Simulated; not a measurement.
# P6Ni6Y3, PBE: a self-consistent calculation at fixed positions

Program: an electronic-structure code (development build), plane waves with its own PAW datasets. The cell is a slab in vacuum. It was generated, and needn't be a real material.

## Input

Lengths are in Å, energies in eV and positions fractional. Keys for the starting density, mixing and convergence are left out.

```yaml
crystal:
  lattice:
    - [7.673356, 0.0, 0.0]
    - [0.990329, -3.80317, 0.0]
    - [0.0, 0.0, 23.13626508]
  atoms:
    - { symbol: P, position: [0.095399, 0.459286, 0.38253927] }
    - { symbol: P, position: [0.714568, 0.651678, 0.48717693] }
    - { symbol: P, position: [0.320412, 0.877653, 0.58470952] }
    - { symbol: P, position: [0.496654, 0.762204, 0.39904571] }
    - { symbol: P, position: [0.119468, 0.95839, 0.51161758] }
    - { symbol: P, position: [0.713147, 0.174382, 0.612764] }
    - { symbol: Ni, position: [0.190353, 0.89662, 0.42705669] }
    - { symbol: Ni, position: [0.800865, 0.100746, 0.52155216] }
    - { symbol: Ni, position: [0.412349, 0.285784, 0.6326114] }
    - { symbol: Ni, position: [0.38817, 0.29878, 0.3673886] }
    - { symbol: Ni, position: [0.011945, 0.512448, 0.4798649] }
    - { symbol: Ni, position: [0.613721, 0.684894, 0.57719185] }
    - { symbol: "Y", position: [0.80703, 0.109086, 0.3903654] }
    - { symbol: "Y", position: [0.424133, 0.30599, 0.50196708] }
    - { symbol: "Y", position: [0.031509, 0.535592, 0.59972969] }
kpoints:
  mp_grid: { grid: [3, 5, 1], shift: [0.5, 0.5, 0.0] }
magnetization:
  spin_polarized: false
scf:
  occupations: { method: fermi_dirac }
  lower_state_search: "off"
hamiltonian:
  pseudopotentials: { kind: paw }
  xc: pbe
efield:
  axis: 3
  dipole_correction: true
basis:
  ecutwfc: 420
```

## Result

- Free energy: -51128.4465 eV per cell, -3408.5631 eV per atom (its zero depends on the PAW datasets)
- Energy extrapolated to zero smearing: -51128.3073 eV per cell
- Valence electrons: 171
- k-points at the start of the run: 8
- Spin: not polarised

Electrons near each atom are the smooth valence density's integral over a sphere (radii in Å: P 1.39, Ni 1.38, Y 1.40). The spheres may overlap, only waves up to 11 Å⁻¹ are summed, and the values aren't ionic charges.

| Atom | Electrons |
|---|---|
| P 1 | 4.76 |
| P 2 | 5.09 |
| P 3 | 5.04 |
| P 4 | 4.70 |
| P 5 | 5.38 |
| P 6 | 4.89 |
| Ni 7 | 18.23 |
| Ni 8 | 18.29 |
| Ni 9 | 17.68 |
| Ni 10 | 17.83 |
| Ni 11 | 18.27 |
| Ni 12 | 18.28 |
| Y 13 | 8.84 |
| Y 14 | 9.00 |
| Y 15 | 8.90 |

Long-wave Fourier components of the smooth valence density, as its integral over the cell times exp(-iG·r), in electrons:

| h k l | d, Å | Re | Im |
|---|---|---|---|
| 0 0 1 | 23.136 | -145 | -0.38 |
| 0 0 2 | 11.568 | 80.9 | -0.31 |
| 0 0 3 | 7.712 | -13.7 | 2.05 |
| 1 0 0 | 7.426 | -9.12 | -8.11 |
| 1 0 1 | 7.071 | -9.95 | -6.47 |
| 1 0 -1 | 7.071 | 12.9 | 12.1 |
| 1 0 2 | 6.249 | 36.2 | 25.4 |
| 1 0 -2 | 6.249 | -4.16 | -6.44 |
| 0 0 4 | 5.784 | -25.7 | -3.68 |
| 1 0 3 | 5.349 | -55.9 | -38.7 |
| 1 0 -3 | 5.349 | -6.46 | -1.65 |
| 0 0 5 | 4.627 | 27.2 | 3.87 |
| 1 0 4 | 4.563 | 58.8 | 39.9 |
| 1 0 -4 | 4.563 | 8.66 | 4.87 |

This state isn't known to be the ground state.
